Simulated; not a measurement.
# Ag2, r2SCAN: a self-consistent calculation at fixed positions

Program: an electronic-structure code (development build), plane waves with its own PAW datasets. The cell is a known structure type with other elements put in, at an estimated volume. It was generated, and needn't be a real material.

## Input

Lengths are in Å, energies in eV and positions fractional. Keys for the starting density, mixing and convergence are left out.

```yaml
crystal:
  lattice:
    - [1.951708, 3.380453, 0.0]
    - [-1.951708, 3.380453, 0.0]
    - [0.0, -2.253635, 3.389559]
  atoms:
    - { symbol: Ag, position: [0.234, 0.234, 0.702] }
    - { symbol: Ag, position: [0.766, 0.766, 0.298] }
kpoints:
  mp_grid: { grid: [6, 6, 5], shift: [0.5, 0.5, 0.5] }
magnetization:
  spin_polarized: false
scf:
  occupations: { method: gaussian, width: 0.0318 }
  lower_state_search: "off"
hamiltonian:
  pseudopotentials: { kind: paw }
  xc: r2scan
basis:
  ecutwfc: 500
```

## Result

- Free energy: -15206.9276 eV per cell, -7603.4638 eV per atom (its zero depends on the PAW datasets)
- Energy extrapolated to zero smearing: -15206.9275 eV per cell
- Valence electrons: 38
- k-points at the start of the run: 54
- Spin: not polarised

Electrons near each atom are the smooth valence density's integral over a sphere (radii in Å: Ag 1.40). The spheres may overlap, only waves up to 11 Å⁻¹ are summed, and the values aren't ionic charges.

| Atom | Electrons |
|---|---|
| Ag 1 | 18.03 |
| Ag 2 | 18.03 |

Long-wave Fourier components of the smooth valence density, as its integral over the cell times exp(-iG·r), in electrons:

| h k l | d, Å | Re | Im |
|---|---|---|---|
| 0 0 1 | 3.390 | -8.17 | 0.00 |
| 1 1 -1 | 3.208 | 2.67 | 0.00 |
| 0 1 0 | 3.208 | 2.67 | 0.00 |
| 1 0 0 | 3.208 | 2.67 | 0.00 |
| 0 1 -1 | 2.815 | -23.6 | 0.00 |
| 1 0 -1 | 2.815 | -23.6 | 0.00 |
| 1 1 0 | 2.815 | -23.6 | 0.00 |
| 1 1 -2 | 2.032 | 15.8 | 0.00 |
| 0 1 1 | 2.032 | 15.8 | 0.00 |
| 1 0 1 | 2.032 | 15.8 | 0.00 |
| 1 2 -1 | 1.952 | 16.3 | 0.00 |
| 1 -1 0 | 1.952 | 16.3 | 0.00 |
| 2 1 -1 | 1.952 | 16.3 | 0.00 |
| 0 1 -2 | 1.743 | 6.57 | 0.00 |

This state isn't known to be the ground state.
